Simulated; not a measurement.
# LuH2, r2SCAN: a self-consistent calculation at fixed positions

Program: an electronic-structure code (development build), plane waves with its own PAW datasets. The cell matches entry 9009021 of the Crystallography Open Database, at 1.023 times its volume per atom.

## Input

Lengths are in Å, energies in eV and positions fractional. Keys for the starting density, mixing and convergence are left out.

```yaml
crystal:
  lattice:
    - [0.0, 2.5357632, 2.5357632]
    - [2.5357632, 0.0, 2.5357632]
    - [2.5357632, 2.5357632, 0.0]
  atoms:
    - { symbol: Lu, position: [0.0, 0.0, 0.0] }
    - { symbol: H, position: [0.25, 0.25, 0.25] }
    - { symbol: H, position: [0.75, 0.75, 0.75] }
kpoints:
  mp_grid: { grid: [6, 6, 6], shift: [0.0, 0.0, 0.0] }
magnetization:
  spin_polarized: false
scf:
  occupations: { method: fermi_dirac }
  lower_state_search: "off"
hamiltonian:
  pseudopotentials: { kind: paw }
  xc: r2scan
basis:
  ecutwfc: 500
```

## Result

- Free energy: -14777.8774 eV per cell, -4925.9591 eV per atom (its zero depends on the PAW datasets)
- Energy extrapolated to zero smearing: -14777.8698 eV per cell
- Valence electrons: 27
- k-points at the start of the run: 16
- Spin: not polarised

Electrons near each atom are the smooth valence density's integral over a sphere (radii in Å: Lu 1.40, H 0.66). The spheres may overlap, only waves up to 11 Å⁻¹ are summed, and the values aren't ionic charges.

| Atom | Electrons |
|---|---|
| Lu 1 | 22.90 |
| H 2 | 0.71 |
| H 3 | 0.71 |

Long-wave Fourier components of the smooth valence density, as its integral over the cell times exp(-iG·r), in electrons:

| h k l | d, Å | Re | Im |
|---|---|---|---|
| 0 0 1 | 2.928 | 16.9 | 0.00 |
| 0 1 0 | 2.928 | 16.9 | 0.00 |
| 1 0 0 | 2.928 | 16.9 | 0.00 |
| 1 1 1 | 2.928 | 16.9 | 0.00 |
| 0 1 1 | 2.536 | 14.1 | 0.00 |
| 1 0 1 | 2.536 | 14.1 | 0.00 |
| 1 1 0 | 2.536 | 14.1 | 0.00 |
| 0 1 -1 | 1.793 | 12.0 | 0.00 |
| 1 0 -1 | 1.793 | 12.0 | 0.00 |
| 1 1 2 | 1.793 | 12.0 | 0.00 |
| 1 -1 0 | 1.793 | 12.0 | 0.00 |
| 1 2 1 | 1.793 | 12.0 | 0.00 |
| 2 1 1 | 1.793 | 12.0 | 0.00 |
| 0 1 2 | 1.529 | 8.85 | 0.00 |

This state isn't known to be the ground state.
